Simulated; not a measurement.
# I2Sb2Se4Mn2, PBE: a self-consistent calculation at fixed positions

Program: an electronic-structure code (development build), plane waves with its own PAW datasets. The cell is strained, with displaced atoms. It was generated, and needn't be a real material.

## Input

Lengths are in Å, energies in eV and positions fractional. Keys for the starting density, mixing and convergence are left out.

```yaml
crystal:
  lattice:
    - [-0.051134, 4.027296, 0.074738]
    - [6.963489, -2.098023, -0.218048]
    - [0.507426, -0.189918, -10.280098]
  atoms:
    - { symbol: I, position: [0.397124, 0.729613, 0.923739] }
    - { symbol: I, position: [0.63051, 0.271451, 0.080835] }
    - { symbol: Sb, position: [0.312673, 0.591965, 0.315041] }
    - { symbol: Sb, position: [0.704552, 0.40592, 0.701174] }
    - { symbol: Se, position: [0.104883, 0.143576, 0.74742] }
    - { symbol: Se, position: [0.934914, 0.850288, 0.256097] }
    - { symbol: Se, position: [0.375711, 0.722623, 0.543906] }
    - { symbol: Se, position: [0.617015, 0.262645, 0.45303] }
    - { symbol: Mn, position: [0.05915, 0.000857, 0.492074] }
    - { symbol: Mn, position: [0.020558, 0.006362, 0.006906] }
kpoints:
  mp_grid: { grid: [5, 3, 2], shift: [0.5, 0.5, 0.5] }
magnetization:
  spin_polarized: false
scf:
  occupations: { method: fermi_dirac }
  lower_state_search: "off"
hamiltonian:
  pseudopotentials: { kind: paw }
  xc: pbe
basis:
  ecutwfc: 420
```

## Result

- Free energy: -57667.4051 eV per cell, -5766.7405 eV per atom (its zero depends on the PAW datasets)
- Energy extrapolated to zero smearing: -57667.1318 eV per cell
- Valence electrons: 158
- k-points at the start of the run: 15
- Spin: not polarised

Electrons near each atom are the smooth valence density's integral over a sphere (radii in Å: I 1.40, Sb 1.40, Se 1.40, Mn 1.40). The spheres may overlap, only waves up to 11 Å⁻¹ are summed, and the values aren't ionic charges.

| Atom | Electrons |
|---|---|
| I 1 | 15.03 |
| I 2 | 15.04 |
| Sb 3 | 12.94 |
| Sb 4 | 12.88 |
| Se 5 | 14.92 |
| Se 6 | 14.94 |
| Se 7 | 14.93 |
| Se 8 | 14.89 |
| Mn 9 | 14.02 |
| Mn 10 | 13.99 |

Long-wave Fourier components of the smooth valence density, as its integral over the cell times exp(-iG·r), in electrons:

| h k l | d, Å | Re | Im |
|---|---|---|---|
| 0 0 1 | 10.258 | -11.8 | -1.52 |
| 0 1 0 | 6.919 | 15.7 | -0.58 |
| 0 1 1 | 5.946 | 21.0 | -2.38 |
| 0 1 -1 | 5.548 | -6.96 | 0.32 |
| 0 0 2 | 5.129 | 18.9 | 2.64 |
| 0 1 2 | 4.276 | 1.51 | 0.58 |
| 0 1 -2 | 3.981 | 33.1 | 1.04 |
| 1 -1 0 | 3.888 | 12.1 | -6.82 |
| 1 0 0 | 3.841 | 0.90 | -6.98 |
| 1 -1 -1 | 3.704 | 9.49 | 2.76 |
| 1 0 -1 | 3.613 | -2.08 | 6.93 |
| 1 0 1 | 3.582 | 10.3 | 3.19 |
| 1 -1 1 | 3.571 | -1.63 | 3.23 |
| 0 2 0 | 3.460 | -21.0 | -3.16 |

This state isn't known to be the ground state.
